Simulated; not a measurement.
# NH3, revPBE: a self-consistent calculation at fixed positions

Program: an electronic-structure code (development build), plane waves with its own PAW datasets. The system is an isolated atom, molecule or cluster in a periodic box.

## Input

Lengths are in Å, energies in eV and positions fractional. Keys for the starting density, mixing and convergence are left out.

```yaml
crystal:
  lattice:
    - [8.710024, 0.0, 0.0]
    - [0.0, 9.691885, 0.0]
    - [0.0, 0.0, 9.785901]
  atoms:
    - { symbol: "N", position: [0.474140358, 0.500355871, 0.509514996] }
    - { symbol: H, position: [0.525859642, 0.511388641, 0.422012633] }
    - { symbol: H, position: [0.50753291, 0.573893663, 0.577987367] }
    - { symbol: H, position: [0.5134046, 0.426106337, 0.549372129] }
kpoints:
  mp_grid: { grid: [1, 1, 1], shift: [0.0, 0.0, 0.0] }
magnetization:
  spin_polarized: false
scf:
  occupations: { method: fixed }
  lower_state_search: "off"
hamiltonian:
  pseudopotentials: { kind: paw }
  xc: revpbe
basis:
  ecutwfc: 420
```

## Result

- Free energy: -433.5665 eV per cell, -108.3916 eV per atom (its zero depends on the PAW datasets)
- Valence electrons: 8
- k-points at the start of the run: 1
- Spin: not polarised

Electrons near each atom are the smooth valence density's integral over a sphere (radii in Å: N 1.02, H 0.66). The spheres may overlap, only waves up to 11 Å⁻¹ are summed, and the values aren't ionic charges.

| Atom | Electrons |
|---|---|
| N 1 | 5.63 |
| H 2 | 1.05 |
| H 3 | 0.96 |
| H 4 | 1.26 |

Long-wave Fourier components of the smooth valence density, as its integral over the cell times exp(-iG·r), in electrons:

| h k l | d, Å | Re | Im |
|---|---|---|---|
| 0 0 1 | 9.786 | -7.47 | 0.55 |
| 0 1 0 | 9.692 | -7.51 | 0.07 |
| 1 0 0 | 8.710 | -7.43 | -0.69 |
| 0 1 1 | 6.886 | 6.99 | -0.52 |
| 0 1 -1 | 6.886 | 7.05 | 0.44 |
| 1 0 1 | 6.506 | 7.00 | 0.15 |
| 1 0 -1 | 6.506 | 6.88 | 1.19 |
| 1 1 0 | 6.478 | 6.98 | 0.59 |
| 1 -1 0 | 6.478 | 6.99 | 0.73 |
| 1 1 1 | 5.402 | -6.56 | -0.15 |
| 1 1 -1 | 5.402 | -6.50 | -1.06 |
| 1 -1 1 | 5.402 | -6.62 | -0.23 |
| 1 -1 -1 | 5.402 | -6.44 | -1.13 |
| 0 0 2 | 4.893 | 6.08 | -0.96 |

This state isn't known to be the ground state.
